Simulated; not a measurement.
# HfF6Rb2, CAM-B3LYP: a self-consistent calculation at fixed positions

Program: an electronic-structure code (development build), plane waves with its own PAW datasets. The cell is strained, with displaced atoms. It was generated, and needn't be a real material.

## Input

Lengths are in Å, energies in eV and positions fractional. Keys for the starting density, mixing and convergence are left out.

```yaml
crystal:
  lattice:
    - [6.312309, -0.111609, 0.078789]
    - [-3.252811, 5.210276, 0.11866]
    - [0.061847, 0.143261, 4.900969]
  atoms:
    - { symbol: Hf, position: [0.995155, 0.000264, 0.037745] }
    - { symbol: F, position: [0.172092, 0.818943, 0.181653] }
    - { symbol: F, position: [0.183969, 0.328697, 0.218132] }
    - { symbol: F, position: [0.64964, 0.838877, 0.217842] }
    - { symbol: F, position: [0.831098, 0.166639, 0.785235] }
    - { symbol: F, position: [0.308336, 0.144644, 0.767525] }
    - { symbol: F, position: [0.8263, 0.670032, 0.815365] }
    - { symbol: Rb, position: [0.351897, 0.679758, 0.69531] }
    - { symbol: Rb, position: [0.654785, 0.335631, 0.300126] }
kpoints:
  mp_grid: { grid: [2, 2, 3], shift: [0, 0, 0] }
magnetization:
  spin_polarized: false
scf:
  occupations: { method: fermi_dirac }
hamiltonian:
  pseudopotentials: { kind: paw }
  xc: cam_b3lyp
basis:
  ecutwfc: 420
```

## Result

The hybrid ran on the mesh above. Its free energy and density were then corrected to a 4×4×4 mesh, by adding the change that a BLYP run showed between the two meshes.

- Free energy: -27190.0490 eV per cell, -3021.1166 eV per atom (its zero depends on the PAW datasets)
- Valence electrons: 86
- k-points at the start of the run: 8
- Spin: not polarised

Electrons near each atom are the smooth valence density's integral over a sphere (radii in Å: Hf 1.40, F 0.96, Rb 1.40). The spheres may overlap, only waves up to 11 Å⁻¹ are summed, and the values aren't ionic charges.

| Atom | Electrons |
|---|---|
| Hf 1 | 24.14 |
| F 2 | 6.74 |
| F 3 | 6.77 |
| F 4 | 6.76 |
| F 5 | 6.71 |
| F 6 | 6.74 |
| F 7 | 6.74 |
| Rb 8 | 7.44 |
| Rb 9 | 7.44 |

Long-wave Fourier components of the smooth valence density, as its integral over the cell times exp(-iG·r), in electrons:

| h k l | d, Å | Re | Im |
|---|---|---|---|
| 1 -1 0 | 5.470 | 22.2 | 1.12 |
| 1 0 0 | 5.290 | 19.9 | -0.25 |
| 0 1 0 | 5.145 | 22.8 | 0.90 |
| 0 0 1 | 4.893 | 26.8 | -4.81 |
| 1 0 1 | 3.692 | 21.3 | -1.81 |
| 1 -1 -1 | 3.663 | 19.0 | 3.16 |
| 0 1 1 | 3.658 | 22.4 | -0.22 |
| 1 -1 1 | 3.631 | 22.6 | -4.92 |
| 1 0 -1 | 3.500 | 24.6 | 3.73 |
| 0 1 -1 | 3.443 | 19.2 | 5.07 |
| 2 -1 0 | 3.154 | 15.1 | -1.26 |
| 1 -2 0 | 3.062 | 14.8 | 3.14 |
| 1 1 0 | 2.967 | 14.5 | -1.39 |
| 2 -2 0 | 2.735 | -1.76 | 0.48 |

This state isn't known to be the ground state.
